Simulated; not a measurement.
# In2HgSe4, r2SCAN: a self-consistent calculation at fixed positions

Program: an electronic-structure code (development build), plane waves with its own PAW datasets. The cell is a known structure type with other elements put in, at an estimated volume. It was generated, and needn't be a real material.

## Input

Lengths are in Å, energies in eV and positions fractional. Keys for the starting density, mixing and convergence are left out.

```yaml
crystal:
  lattice:
    - [0.0, 5.864767, 0.0]
    - [5.864767, 0.0, 0.0]
    - [2.932383, 2.932383, -5.863819]
  atoms:
    - { symbol: In, position: [0.75, 0.25, 0.5] }
    - { symbol: Hg, position: [0.0, 0.0, 0.0] }
    - { symbol: Se, position: [0.365, 0.405, 0.73] }
    - { symbol: Se, position: [0.595, 0.095, 0.27] }
    - { symbol: Se, position: [0.905, 0.865, 0.73] }
    - { symbol: Se, position: [0.135, 0.635, 0.27] }
    - { symbol: In, position: [0.5, 0.5, 0.0] }
kpoints:
  mp_grid: { grid: [4, 4, 3], shift: [0.5, 0.5, 0.5] }
magnetization:
  spin_polarized: false
scf:
  occupations: { method: fermi_dirac, width: 0.0159 }
  lower_state_search: "off"
hamiltonian:
  pseudopotentials: { kind: paw }
  xc: r2scan
basis:
  ecutwfc: 500
```

## Result

- Free energy: -46968.0764 eV per cell, -6709.7252 eV per atom (its zero depends on the PAW datasets)
- Energy extrapolated to zero smearing: -46968.0764 eV per cell
- Valence electrons: 110
- k-points at the start of the run: 24
- Spin: not polarised

Electrons near each atom are the smooth valence density's integral over a sphere (radii in Å: In 1.40, Hg 1.40, Se 1.40). The spheres may overlap, only waves up to 11 Å⁻¹ are summed, and the values aren't ionic charges.

| Atom | Electrons |
|---|---|
| In 1 | 11.47 |
| Hg 2 | 18.67 |
| Se 3 | 15.08 |
| Se 4 | 15.08 |
| Se 5 | 15.08 |
| Se 6 | 15.08 |
| In 7 | 11.46 |

Long-wave Fourier components of the smooth valence density, as its integral over the cell times exp(-iG·r), in electrons:

| h k l | d, Å | Re | Im |
|---|---|---|---|
| 0 0 1 | 5.864 | 10.2 | 0.00 |
| 0 1 0 | 5.245 | 6.39 | -5.17 |
| 1 0 0 | 5.245 | 6.39 | 5.17 |
| 0 1 1 | 5.245 | 6.39 | 5.17 |
| 1 0 1 | 5.245 | 6.39 | -5.17 |
| 1 1 1 | 4.147 | 14.5 | 0.00 |
| 1 -1 0 | 4.147 | 14.5 | 0.00 |
| 1 1 0 | 3.386 | 30.3 | 45.9 |
| 1 -1 1 | 3.386 | 30.3 | 45.9 |
| 1 -1 -1 | 3.386 | 30.3 | -45.9 |
| 1 1 2 | 3.386 | 30.3 | -45.9 |
| 0 1 -1 | 3.253 | 5.31 | 11.1 |
| 1 0 -1 | 3.253 | 5.31 | -11.1 |
| 0 1 2 | 3.253 | 5.31 | -11.1 |

This state isn't known to be the ground state.
